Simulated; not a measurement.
# PdLu, PBE: a self-consistent calculation at fixed positions

Program: an electronic-structure code (development build), plane waves with its own PAW datasets. The cell is a known structure type with other elements put in, then strained and with its atoms displaced. It was generated, and needn't be a real material.

## Input

Lengths are in Å, energies in eV and positions fractional. Keys for the starting density, mixing and convergence are left out.

```yaml
crystal:
  lattice:
    - [3.373017, -0.002601, -0.000631]
    - [-0.002601, 3.335815, 0.012604]
    - [-0.000631, 0.012604, 3.337479]
  atoms:
    - { symbol: Pd, position: [0.015433, 0.989613, 0.007998] }
    - { symbol: Lu, position: [0.498925, 0.501242, 0.494301] }
kpoints:
  mp_grid: { grid: [5, 5, 5], shift: [0.5, 0.0, 0.0] }
magnetization:
  spin_polarized: false
scf:
  occupations: { method: fermi_dirac }
  lower_state_search: "off"
hamiltonian:
  pseudopotentials: { kind: paw }
  xc: pbe
basis:
  ecutwfc: 420
```

## Result

- Free energy: -21706.9376 eV per cell, -10853.4688 eV per atom (its zero depends on the PAW datasets)
- Energy extrapolated to zero smearing: -21706.9087 eV per cell
- Valence electrons: 43
- k-points at the start of the run: 63
- Spin: not polarised

Electrons near each atom are the smooth valence density's integral over a sphere (radii in Å: Pd 1.40, Lu 1.40). The spheres may overlap, only waves up to 11 Å⁻¹ are summed, and the values aren't ionic charges.

| Atom | Electrons |
|---|---|
| Pd 1 | 17.44 |
| Lu 2 | 23.02 |

Long-wave Fourier components of the smooth valence density, as its integral over the cell times exp(-iG·r), in electrons:

| h k l | d, Å | Re | Im |
|---|---|---|---|
| 1 0 0 | 3.373 | -5.67 | -1.36 |
| 0 0 1 | 3.337 | -5.58 | -1.29 |
| 0 1 0 | 3.336 | -5.61 | 0.97 |
| 1 -1 0 | 2.374 | 23.8 | -1.29 |
| 1 0 -1 | 2.373 | 23.9 | -0.86 |
| 1 0 1 | 2.372 | 23.8 | -0.74 |
| 1 1 0 | 2.370 | 23.8 | -0.31 |
| 0 1 1 | 2.368 | 23.8 | 0.55 |
| 0 1 -1 | 2.350 | 23.6 | 0.43 |
| 1 -1 -1 | 1.940 | -5.28 | -0.52 |
| 1 1 1 | 1.937 | -5.25 | -0.99 |
| 1 -1 1 | 1.929 | -5.37 | -2.06 |
| 1 1 -1 | 1.928 | -5.22 | 0.57 |
| 2 0 0 | 1.687 | 15.6 | -0.92 |

This state isn't known to be the ground state.
